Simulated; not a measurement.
# RbCr4Sb3, LDA with spin-orbit coupling: a self-consistent calculation at fixed positions

Program: an electronic-structure code (development build), plane waves with its own PAW datasets. The cell is a known structure type with other elements put in, at an estimated volume. It was generated, and needn't be a real material.

## Input

Lengths are in Å, energies in eV and positions fractional. Keys for the starting density, mixing and convergence are left out.

```yaml
crystal:
  lattice:
    - [4.264813, 0.0, 0.0]
    - [0.0, 4.264813, 0.0]
    - [0.0, 0.0, 10.578769]
  atoms:
    - { symbol: Rb, position: [0.0, 0.0, 0.5] }
    - { symbol: Cr, position: [0.0, 0.5, 0.15773], spin: 3, spin_axis: [0.0, 0.0, 1.0] }
    - { symbol: Cr, position: [0.5, 0.0, 0.15773], spin: -3, spin_axis: [0.0, 0.0, 1.0] }
    - { symbol: Cr, position: [0.0, 0.5, 0.84227], spin: 3, spin_axis: [0.0, 0.0, 1.0] }
    - { symbol: Cr, position: [0.5, 0.0, 0.84227], spin: -3, spin_axis: [0.0, 0.0, 1.0] }
    - { symbol: Sb, position: [0.5, 0.5, 0.28642] }
    - { symbol: Sb, position: [0.5, 0.5, 0.71358] }
    - { symbol: Sb, position: [0.0, 0.0, 0.0] }
kpoints:
  mp_grid: { grid: [4, 4, 2], shift: [0.0, 0.0, 0.5] }
magnetization:
  noncollinear: true
  spin_orbit: true
scf:
  occupations: { method: fermi_dirac }
hamiltonian:
  pseudopotentials: { kind: paw_fr }
  xc: lda
basis:
  ecutwfc: 420
```

## Result

- Free energy: -35474.4288 eV per cell, -4434.3036 eV per atom (its zero depends on the PAW datasets)
- Energy extrapolated to zero smearing: -35474.3013 eV per cell
- Valence electrons: 110
- k-points at the start of the run: 6
- Spin: spinor wavefunctions
- Total spin moment of the cell: about (0.0, 0.0, 0.0) μB

Electrons near each atom are the smooth valence density's integral over a sphere (radii in Å: Rb 1.40, Cr 1.40, Sb 1.40). The spheres may overlap, only waves up to 11 Å⁻¹ are summed, and the values aren't ionic charges. The spin moments are the program's own, under a smooth weight round each atom that overlaps its neighbours', so an atom can show some of a neighbour's spin and they needn't add up to the total.

| Atom | Electrons | Spin moment (x, y, z), μB |
|---|---|---|
| Rb 1 | 7.45 | 0.00, 0.00, 0.00 |
| Cr 2 | 13.32 | 0.00, 0.00, 2.53 |
| Cr 3 | 13.32 | 0.00, 0.00, -2.53 |
| Cr 4 | 13.32 | 0.00, 0.00, 2.53 |
| Cr 5 | 13.32 | 0.00, 0.00, -2.53 |
| Sb 6 | 13.46 | 0.00, 0.00, 0.00 |
| Sb 7 | 13.46 | 0.00, 0.00, 0.00 |
| Sb 8 | 13.45 | 0.00, 0.00, 0.00 |

Long-wave Fourier components of the smooth valence density, as its integral over the cell times exp(-iG·r), in electrons:

| h k l | d, Å | Re | Im |
|---|---|---|---|
| 0 0 1 | 10.579 | 29.0 | 0.00 |
| 0 0 2 | 5.289 | -22.6 | 0.00 |
| 0 1 0 | 4.265 | -5.51 | 0.00 |
| 1 0 0 | 4.265 | -5.51 | 0.00 |
| 0 1 1 | 3.955 | 10.2 | 0.00 |
| 0 1 -1 | 3.955 | 10.2 | 0.00 |
| 1 0 1 | 3.955 | 10.2 | 0.00 |
| 1 0 -1 | 3.955 | 10.2 | 0.00 |
| 0 0 3 | 3.526 | -22.8 | 0.00 |
| 0 1 2 | 3.320 | 31.6 | 0.00 |
| 0 1 -2 | 3.320 | 31.6 | 0.00 |
| 1 0 2 | 3.320 | 31.6 | 0.00 |
| 1 0 -2 | 3.320 | 31.6 | 0.00 |
| 1 1 0 | 3.016 | -6.54 | 0.00 |

A later search on this cell and these settings reached a lower state, so the state above isn't the ground state.
